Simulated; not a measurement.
# RbF3V, a composed functional: a self-consistent calculation at fixed positions

Program: an electronic-structure code (development build), plane waves with its own PAW datasets. The cell is strained, with displaced atoms. It was generated, and needn't be a real material.

## Input

Lengths are in Å, energies in eV and positions fractional. Keys for the starting density, mixing and convergence are left out.

```yaml
crystal:
  lattice:
    - [4.37309, -0.06124, -0.011429]
    - [-0.06124, 4.2882, 0.022681]
    - [-0.011429, 0.022681, 4.320872]
  atoms:
    - { symbol: Rb, position: [0.020443, 0.984508, 0.01504], spin: 0.0 }
    - { symbol: F, position: [0.506639, 0.512132, 0.011252], spin: 0.0 }
    - { symbol: F, position: [0.985229, 0.492392, 0.536102], spin: 0.0 }
    - { symbol: F, position: [0.491981, 0.990435, 0.479369], spin: 0.0 }
    - { symbol: V, position: [0.499442, 0.464647, 0.502814], spin: 2.0 }
kpoints:
  mp_grid: { grid: [3, 3, 3], shift: [0, 0, 0] }
magnetization:
  spin_polarized: true
scf:
  occupations: { method: cold, width: 0.064 }
hamiltonian:
  pseudopotentials: { kind: paw }
  xc:
    exchange: pbe
    correlation: pbe
    exx: { coeff: 0.183, omega: 0.121 }
basis:
  ecutwfc: 420
```

## Result

The hybrid ran on the mesh above. Its free energy and density were then corrected to a 4×4×4 mesh, by adding the change that a PBE run showed between the two meshes.

- Free energy: -8611.1877 eV per cell, -1722.2375 eV per atom (its zero depends on the PAW datasets)
- Valence electrons: 43
- k-points at the start of the run: 14
- Spin: collinear
- Total spin moment of the cell: about 3.0 μB

Electrons near each atom are the smooth valence density's integral over a sphere (radii in Å: Rb 1.40, F 0.96, V 1.40). The spheres may overlap, only waves up to 11 Å⁻¹ are summed, and the values aren't ionic charges. The spin moments are the program's own, from other spheres that don't overlap.

| Atom | Electrons | Spin moment, μB |
|---|---|---|
| Rb 1 | 7.46 | 0.00 |
| F 2 | 6.73 | 0.02 |
| F 3 | 6.73 | 0.02 |
| F 4 | 6.74 | 0.02 |
| V 5 | 11.94 | 2.24 |

Long-wave Fourier components of the smooth valence density, as its integral over the cell times exp(-iG·r), in electrons:

| h k l | d, Å | Re | Im |
|---|---|---|---|
| 1 0 0 | 4.372 | -10.6 | -0.26 |
| 0 0 1 | 4.321 | -10.3 | -0.23 |
| 0 1 0 | 4.287 | -10.3 | -1.08 |
| 1 -1 0 | 3.105 | 6.94 | -2.85 |
| 1 0 -1 | 3.081 | 7.46 | -2.36 |
| 1 0 1 | 3.065 | 7.04 | 1.32 |
| 0 1 1 | 3.059 | 7.03 | 0.51 |
| 0 1 -1 | 3.027 | 6.54 | 4.75 |
| 1 1 0 | 3.018 | 6.86 | -0.30 |
| 1 -1 -1 | 2.535 | 10.6 | 2.26 |
| 1 -1 1 | 2.508 | 10.6 | 0.26 |
| 1 1 1 | 2.479 | 10.4 | -2.08 |
| 1 1 -1 | 2.470 | 10.4 | -0.13 |
| 2 0 0 | 2.186 | 21.8 | 0.35 |

This state isn't known to be the ground state.
